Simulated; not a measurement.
# HgSnCu2S4, r2SCAN: a self-consistent calculation at fixed positions

Program: an electronic-structure code (development build), plane waves with its own PAW datasets. The cell matches entry 2312276 of the Crystallography Open Database, at 1.006 times its volume per atom.

## Input

Lengths are in Å, energies in eV and positions fractional. Keys for the starting density, mixing and convergence are left out.

```yaml
crystal:
  lattice:
    - [-2.79511015, 2.79511015, 5.44014054]
    - [2.79511015, -2.79511015, 5.44014054]
    - [2.79511015, 2.79511015, -5.44014054]
  atoms:
    - { symbol: Hg, position: [0.0, 0.0, 0.0] }
    - { symbol: Sn, position: [0.5, 0.5, 0.0] }
    - { symbol: Cu, position: [0.25, 0.75, 0.5] }
    - { symbol: Cu, position: [0.75, 0.25, 0.5] }
    - { symbol: S, position: [0.60342, 0.60342, 0.4804] }
    - { symbol: S, position: [0.39658, 0.87698, 0.0] }
    - { symbol: S, position: [0.12302, 0.12302, 0.5196] }
    - { symbol: S, position: [0.87698, 0.39658, 0.0] }
kpoints:
  mp_grid: { grid: [4, 4, 5], shift: [0.0, 0.0, 0.0] }
magnetization:
  spin_polarized: true
scf:
  occupations: { method: fermi_dirac, width: 0.069 }
hamiltonian:
  pseudopotentials: { kind: paw }
  xc: r2scan
basis:
  ecutwfc: 500
```

## Result

- Free energy: -36755.2335 eV per cell, -4594.4042 eV per atom (its zero depends on the PAW datasets)
- Energy extrapolated to zero smearing: -36755.2308 eV per cell
- Valence electrons: 96
- k-points at the start of the run: 27
- Spin: collinear, with every site's spin moment under 0.01 μB

Electrons near each atom are the smooth valence density's integral over a sphere (radii in Å: Hg 1.40, Sn 1.40, Cu 1.40, S 1.32). The spheres may overlap, only waves up to 11 Å⁻¹ are summed, and the values aren't ionic charges.

| Atom | Electrons |
|---|---|
| Hg 1 | 18.61 |
| Sn 2 | 12.35 |
| Cu 3 | 18.67 |
| Cu 4 | 18.67 |
| S 5 | 5.44 |
| S 6 | 5.44 |
| S 7 | 5.44 |
| S 8 | 5.44 |

Long-wave Fourier components of the smooth valence density, as its integral over the cell times exp(-iG·r), in electrons:

| h k l | d, Å | Re | Im |
|---|---|---|---|
| 1 1 -1 | 5.440 | -9.03 | 0.00 |
| 1 0 -1 | 4.972 | 4.84 | 0.00 |
| 0 1 0 | 4.972 | 4.84 | 0.00 |
| 0 1 -1 | 4.972 | 4.84 | 0.00 |
| 1 0 0 | 4.972 | 4.84 | 0.00 |
| 0 0 1 | 3.953 | -7.52 | 0.00 |
| 1 -1 0 | 3.953 | -7.52 | 0.00 |
| 1 1 -2 | 3.198 | 51.6 | -11.5 |
| 2 0 -1 | 3.198 | 51.6 | 11.5 |
| 0 2 -1 | 3.198 | 51.6 | 11.5 |
| 1 1 0 | 3.198 | 51.6 | -11.5 |
| 2 1 -2 | 3.042 | 5.09 | 0.00 |
| 1 2 -2 | 3.042 | 5.09 | 0.00 |
| 1 2 -1 | 3.042 | 5.09 | 0.00 |

This state isn't known to be the ground state.
